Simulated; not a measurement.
# Pd4As4Se4, r2SCAN: a self-consistent calculation at fixed positions

Program: an electronic-structure code (development build), plane waves with its own PAW datasets. The cell matches entry 9012263 of the Crystallography Open Database, at 0.987 times its volume per atom.

## Input

Lengths are in Å, energies in eV and positions fractional. Keys for the starting density, mixing and convergence are left out.

```yaml
crystal:
  lattice:
    - [6.068932, 0.0, 0.0]
    - [0.0, 6.068932, 0.0]
    - [0.0, 0.0, 6.068932]
  atoms:
    - { symbol: Pd, position: [0.9939, 0.9939, 0.9939] }
    - { symbol: Pd, position: [0.5061, 0.0061, 0.4939] }
    - { symbol: Pd, position: [0.4939, 0.5061, 0.0061] }
    - { symbol: Pd, position: [0.0061, 0.4939, 0.5061] }
    - { symbol: As, position: [0.61403, 0.61403, 0.61403] }
    - { symbol: As, position: [0.88597, 0.38597, 0.11403] }
    - { symbol: As, position: [0.11403, 0.88597, 0.38597] }
    - { symbol: As, position: [0.38597, 0.11403, 0.88597] }
    - { symbol: Se, position: [0.3838, 0.3838, 0.3838] }
    - { symbol: Se, position: [0.1162, 0.6162, 0.8838] }
    - { symbol: Se, position: [0.8838, 0.1162, 0.6162] }
    - { symbol: Se, position: [0.6162, 0.8838, 0.1162] }
kpoints:
  mp_grid: { grid: [3, 3, 3], shift: [0.5, 0.5, 0.5] }
magnetization:
  spin_polarized: false
scf:
  occupations: { method: fermi_dirac }
  lower_state_search: "off"
hamiltonian:
  pseudopotentials: { kind: paw }
  xc: r2scan
basis:
  ecutwfc: 500
```

## Result

- Free energy: -69317.9412 eV per cell, -5776.4951 eV per atom (its zero depends on the PAW datasets)
- Energy extrapolated to zero smearing: -69317.8117 eV per cell
- Valence electrons: 196
- k-points at the start of the run: 4
- Spin: not polarised

Electrons near each atom are the smooth valence density's integral over a sphere (radii in Å: Pd 1.40, As 1.40, Se 1.40). The spheres may overlap, only waves up to 11 Å⁻¹ are summed, and the values aren't ionic charges.

| Atom | Electrons |
|---|---|
| Pd 1 | 17.52 |
| Pd 2 | 17.52 |
| Pd 3 | 17.52 |
| Pd 4 | 17.52 |
| As 5 | 14.02 |
| As 6 | 14.02 |
| As 7 | 14.02 |
| As 8 | 14.02 |
| Se 9 | 15.20 |
| Se 10 | 15.20 |
| Se 11 | 15.20 |
| Se 12 | 15.20 |

Long-wave Fourier components of the smooth valence density, as the integral over the cell of the density times exp(-iG·r), in electrons:

| h k l | d, Å | Re | Im |
|---|---|---|---|
| 0 1 1 | 4.291 | 0.00 | 4.12 |
| 0 1 -1 | 4.291 | 0.00 | 4.12 |
| 1 0 1 | 4.291 | 0.00 | 4.12 |
| 1 0 -1 | 4.291 | 0.00 | -4.12 |
| 1 1 0 | 4.291 | 0.00 | 4.12 |
| 1 -1 0 | 4.291 | 0.00 | 4.12 |
| 1 1 1 | 3.504 | 13.4 | 1.65 |
| 1 1 -1 | 3.504 | 13.4 | -1.65 |
| 1 -1 1 | 3.504 | 13.4 | -1.65 |
| 1 -1 -1 | 3.504 | 13.4 | 1.65 |
| 0 0 2 | 3.034 | 57.2 | 0.00 |
| 0 2 0 | 3.034 | 57.2 | 0.00 |
| 2 0 0 | 3.034 | 57.2 | 0.00 |
| 0 1 2 | 2.714 | 0.00 | 1.02 |

This state isn't known to be the ground state.
